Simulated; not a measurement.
# Zn6P4, r2SCAN: a self-consistent calculation at fixed positions

Program: an electronic-structure code (development build), plane waves with its own PAW datasets. The cell is strained, with displaced atoms. It was generated, and needn't be a real material.

## Input

Lengths are in Å, energies in eV and positions fractional. Keys for the starting density, mixing and convergence are left out.

```yaml
crystal:
  lattice:
    - [5.733089, 0.088073, 0.064551]
    - [0.088073, 5.898994, 0.045587]
    - [0.064551, 0.045587, 5.868484]
  atoms:
    - { symbol: Zn, position: [0.009003, 0.475817, 0.439706] }
    - { symbol: Zn, position: [0.044455, 0.457128, 0.039361] }
    - { symbol: Zn, position: [0.464029, 0.9882, 0.512185] }
    - { symbol: Zn, position: [0.020473, 0.993126, 0.491183] }
    - { symbol: Zn, position: [0.491042, 0.960613, 0.967822] }
    - { symbol: Zn, position: [0.564099, 0.464063, 0.007457] }
    - { symbol: P, position: [0.205977, 0.232091, 0.24408] }
    - { symbol: P, position: [0.287424, 0.740105, 0.766956] }
    - { symbol: P, position: [0.789939, 0.670905, 0.273821] }
    - { symbol: P, position: [0.730036, 0.206409, 0.740262] }
kpoints:
  mp_grid: { grid: [3, 3, 3], shift: [0.0, 0.5, 0.5] }
magnetization:
  spin_polarized: false
scf:
  occupations: { method: fermi_dirac }
  lower_state_search: "off"
hamiltonian:
  pseudopotentials: { kind: paw }
  xc: r2scan
total_charge: 2
basis:
  ecutwfc: 500
```

## Result

- Free energy: -23000.2749 eV per cell, -2300.0275 eV per atom (its zero depends on the PAW datasets)
- Energy extrapolated to zero smearing: -23000.1871 eV per cell
- Valence electrons: 90
- k-points at the start of the run: 14
- Spin: not polarised

Electrons near each atom are the smooth valence density's integral over a sphere (radii in Å: Zn 1.40, P 1.39). The spheres may overlap, only waves up to 11 Å⁻¹ are summed, and the values aren't ionic charges.

| Atom | Electrons |
|---|---|
| Zn 1 | 11.81 |
| Zn 2 | 11.59 |
| Zn 3 | 11.21 |
| Zn 4 | 11.17 |
| Zn 5 | 11.27 |
| Zn 6 | 11.09 |
| P 7 | 4.96 |
| P 8 | 4.46 |
| P 9 | 4.71 |
| P 10 | 4.32 |

Long-wave Fourier components of the smooth valence density, as its integral over the cell times exp(-iG·r), in electrons:

| h k l | d, Å | Re | Im |
|---|---|---|---|
| 0 1 0 | 5.896 | -0.19 | -3.31 |
| 0 0 1 | 5.867 | -0.01 | -4.71 |
| 1 0 0 | 5.730 | 1.27 | -3.60 |
| 0 1 1 | 4.190 | -21.7 | 8.11 |
| 1 1 0 | 4.172 | -18.6 | -10.4 |
| 1 0 1 | 4.145 | -19.0 | -7.79 |
| 0 1 -1 | 4.128 | -17.0 | -12.2 |
| 1 0 -1 | 4.055 | -17.7 | 14.8 |
| 1 -1 0 | 4.049 | -19.7 | -0.20 |
| 1 1 1 | 3.444 | -1.54 | 10.9 |
| 1 1 -1 | 3.358 | 1.54 | -10.4 |
| 1 -1 1 | 3.341 | -1.66 | -3.68 |
| 1 -1 -1 | 3.324 | -0.13 | 8.36 |
| 0 2 0 | 2.948 | 40.7 | 13.4 |

This state isn't known to be the ground state.
